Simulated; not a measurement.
# Cd4N8Br8, PBEsol: a self-consistent calculation at fixed positions

Program: an electronic-structure code (development build), plane waves with its own PAW datasets. The cell is a crystal's, with a point defect. It was generated, and needn't be a real material.

## Input

Lengths are in Å, energies in eV and positions fractional. Keys for the starting density, mixing and convergence are left out.

```yaml
crystal:
  lattice:
    - [8.432055, -0.155735, 4.156052]
    - [4.375769, -4.2378, -4.32555]
    - [0.025775, 8.700647, -4.531818]
  atoms:
    - { symbol: Cd, position: [0.994338, 0.025716, 0.001108] }
    - { symbol: Cd, position: [0.503696, 0.009454, 0.50453] }
    - { symbol: Cd, position: [0.264807, 0.499066, 0.737806] }
    - { symbol: Cd, position: [0.757364, 0.499172, 0.252415] }
    - { symbol: "N", position: [0.056638, 0.876148, 0.197183] }
    - { symbol: Br, position: [0.563525, 0.867864, 0.683127] }
    - { symbol: "N", position: [0.309305, 0.373462, 0.93218] }
    - { symbol: "N", position: [0.80254, 0.374381, 0.445849] }
    - { symbol: "N", position: [0.181131, 0.656568, 0.557269] }
    - { symbol: "N", position: [0.668579, 0.650071, 0.045285] }
    - { symbol: "N", position: [0.409027, 0.158554, 0.3051] }
    - { symbol: "N", position: [0.93737, 0.12734, 0.808032] }
    - { symbol: Br, position: [0.059253, 0.376724, 0.190624] }
    - { symbol: Br, position: [0.566459, 0.381794, 0.689388] }
    - { symbol: Br, position: [0.314409, 0.86398, 0.939245] }
    - { symbol: Br, position: [0.792648, 0.871155, 0.429645] }
    - { symbol: Br, position: [0.203297, 0.12819, 0.55735] }
    - { symbol: Br, position: [0.709768, 0.134387, 0.069715] }
    - { symbol: "N", position: [0.453669, 0.64093, 0.327586] }
    - { symbol: Br, position: [0.947631, 0.658306, 0.829748] }
kpoints:
  mp_grid: { grid: [2, 3, 2], shift: [0.0, 0.5, 0.0] }
magnetization:
  spin_polarized: false
scf:
  occupations: { method: fermi_dirac }
  lower_state_search: "off"
hamiltonian:
  pseudopotentials: { kind: paw }
  xc: pbesol
basis:
  ecutwfc: 420
```

## Result

- Free energy: -57606.1471 eV per cell, -2880.3074 eV per atom (its zero depends on the PAW datasets)
- Energy extrapolated to zero smearing: -57605.1537 eV per cell
- Valence electrons: 176
- k-points at the start of the run: 8
- Spin: not polarised

Electrons near each atom are the smooth valence density's integral over a sphere (radii in Å: Cd 1.40, N 1.02, Br 1.40). The spheres may overlap, only waves up to 11 Å⁻¹ are summed, and the values aren't ionic charges.

| Atom | Electrons |
|---|---|
| Cd 1 | 18.68 |
| Cd 2 | 18.91 |
| Cd 3 | 18.63 |
| Cd 4 | 18.56 |
| N 5 | 4.08 |
| Br 6 | 6.24 |
| N 7 | 4.11 |
| N 8 | 4.11 |
| N 9 | 4.11 |
| N 10 | 4.06 |
| N 11 | 4.07 |
| N 12 | 4.16 |
| Br 13 | 5.83 |
| Br 14 | 5.84 |
| Br 15 | 5.80 |
| Br 16 | 5.85 |
| Br 17 | 5.83 |
| Br 18 | 5.86 |
| N 19 | 4.01 |
| Br 20 | 5.81 |

Long-wave Fourier components of the smooth valence density, as its integral over the cell times exp(-iG·r), in electrons:

| h k l | d, Å | Re | Im |
|---|---|---|---|
| 0 0 1 | 9.412 | -2.02 | 2.91 |
| 1 0 0 | 8.910 | -1.40 | 2.40 |
| 1 0 -1 | 7.067 | 2.05 | 7.43 |
| 0 1 0 | 7.051 | 2.29 | -2.35 |
| 1 1 0 | 6.317 | -0.29 | -1.32 |
| 0 1 -1 | 6.223 | 3.47 | -1.82 |
| 1 1 -1 | 6.097 | 71.3 | -6.48 |
| 1 0 1 | 6.003 | 72.3 | -4.49 |
| 0 1 1 | 5.199 | -1.52 | -1.05 |
| 1 -1 0 | 4.978 | 2.21 | 3.09 |
| 0 0 2 | 4.706 | 1.27 | -2.20 |
| 1 1 1 | 4.673 | 0.76 | -0.24 |
| 1 -1 1 | 4.475 | -0.28 | 5.76 |
| 1 0 -2 | 4.471 | 1.84 | -1.15 |

This state isn't known to be the ground state.
